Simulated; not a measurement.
# Te2Br2Bi2Rh5ZnSe, PBE: a self-consistent calculation at fixed positions

Program: an electronic-structure code (development build), plane waves with its own PAW datasets. The cell is a stack of two films. It was generated, and needn't be a real material.

## Input

Lengths are in Å, energies in eV and positions fractional. Keys for the starting density, mixing and convergence are left out.

```yaml
crystal:
  lattice:
    - [7.334112, -0.047584, -0.002549]
    - [-0.590591, 3.93899, -0.018097]
    - [-0.003993, -0.052953, 11.38181]
  atoms:
    - { symbol: Te, position: [0.863976, 0.519106, 0.128252] }
    - { symbol: Te, position: [0.081685, 0.134871, 0.449658] }
    - { symbol: Br, position: [0.182698, 0.157048, 0.158513] }
    - { symbol: Br, position: [0.388053, 0.764372, 0.456846] }
    - { symbol: Bi, position: [0.466821, 0.846361, 0.179828] }
    - { symbol: Bi, position: [0.686939, 0.442023, 0.478453] }
    - { symbol: Rh, position: [0.459213, 0.459335, 0.722833] }
    - { symbol: Rh, position: [0.481918, 0.95544, 0.876642] }
    - { symbol: Rh, position: [0.00821, 0.401241, 0.737034] }
    - { symbol: Rh, position: [0.030529, 0.951403, 0.878623] }
    - { symbol: Rh, position: [0.692229, 0.442249, 0.880804] }
    - { symbol: Zn, position: [0.687143, 0.953593, 0.723566] }
    - { symbol: Se, position: [0.271136, 0.476202, 0.891537] }
kpoints:
  mp_grid: { grid: [3, 5, 2], shift: [0.5, 0.0, 0.5] }
magnetization:
  spin_polarized: false
scf:
  occupations: { method: fermi_dirac }
  lower_state_search: "off"
hamiltonian:
  pseudopotentials: { kind: paw }
  xc: pbe
basis:
  ecutwfc: 420
```

## Result

- Free energy: -85115.6833 eV per cell, -6547.3603 eV per atom (its zero depends on the PAW datasets)
- Energy extrapolated to zero smearing: -85115.4267 eV per cell
- Valence electrons: 189
- k-points at the start of the run: 15
- Spin: not polarised

Electrons near each atom are the smooth valence density's integral over a sphere (radii in Å: Te 1.40, Br 1.40, Bi 1.40, Rh 1.40, Zn 1.40, Se 1.40). The spheres may overlap, only waves up to 11 Å⁻¹ are summed, and the values aren't ionic charges.

| Atom | Electrons |
|---|---|
| Te 1 | 13.91 |
| Te 2 | 13.92 |
| Br 3 | 6.10 |
| Br 4 | 6.07 |
| Bi 5 | 12.66 |
| Bi 6 | 12.65 |
| Rh 7 | 16.33 |
| Rh 8 | 16.63 |
| Rh 9 | 16.03 |
| Rh 10 | 16.07 |
| Rh 11 | 16.30 |
| Zn 12 | 11.55 |
| Se 13 | 15.37 |

Long-wave Fourier components of the smooth valence density, as its integral over the cell times exp(-iG·r), in electrons:

| h k l | d, Å | Re | Im |
|---|---|---|---|
| 0 0 1 | 11.381 | 26.9 | 49.9 |
| 1 0 0 | 7.246 | -9.46 | 4.67 |
| 1 0 -1 | 6.118 | -0.32 | 4.92 |
| 1 0 1 | 6.107 | -7.11 | -11.0 |
| 0 0 2 | 5.691 | -17.0 | 33.5 |
| 1 0 -2 | 4.480 | -2.56 | -0.31 |
| 1 0 2 | 4.471 | 21.4 | -3.15 |
| 0 1 0 | 3.935 | -18.1 | -8.85 |
| 0 0 3 | 3.794 | -56.4 | -13.6 |
| 0 1 -1 | 3.730 | -12.0 | 23.1 |
| 0 1 1 | 3.708 | 8.19 | -0.79 |
| 1 -1 0 | 3.707 | 2.52 | 6.04 |
| 2 0 0 | 3.623 | 23.0 | -9.19 |
| 1 -1 1 | 3.533 | -25.2 | 2.26 |

This state isn't known to be the ground state.
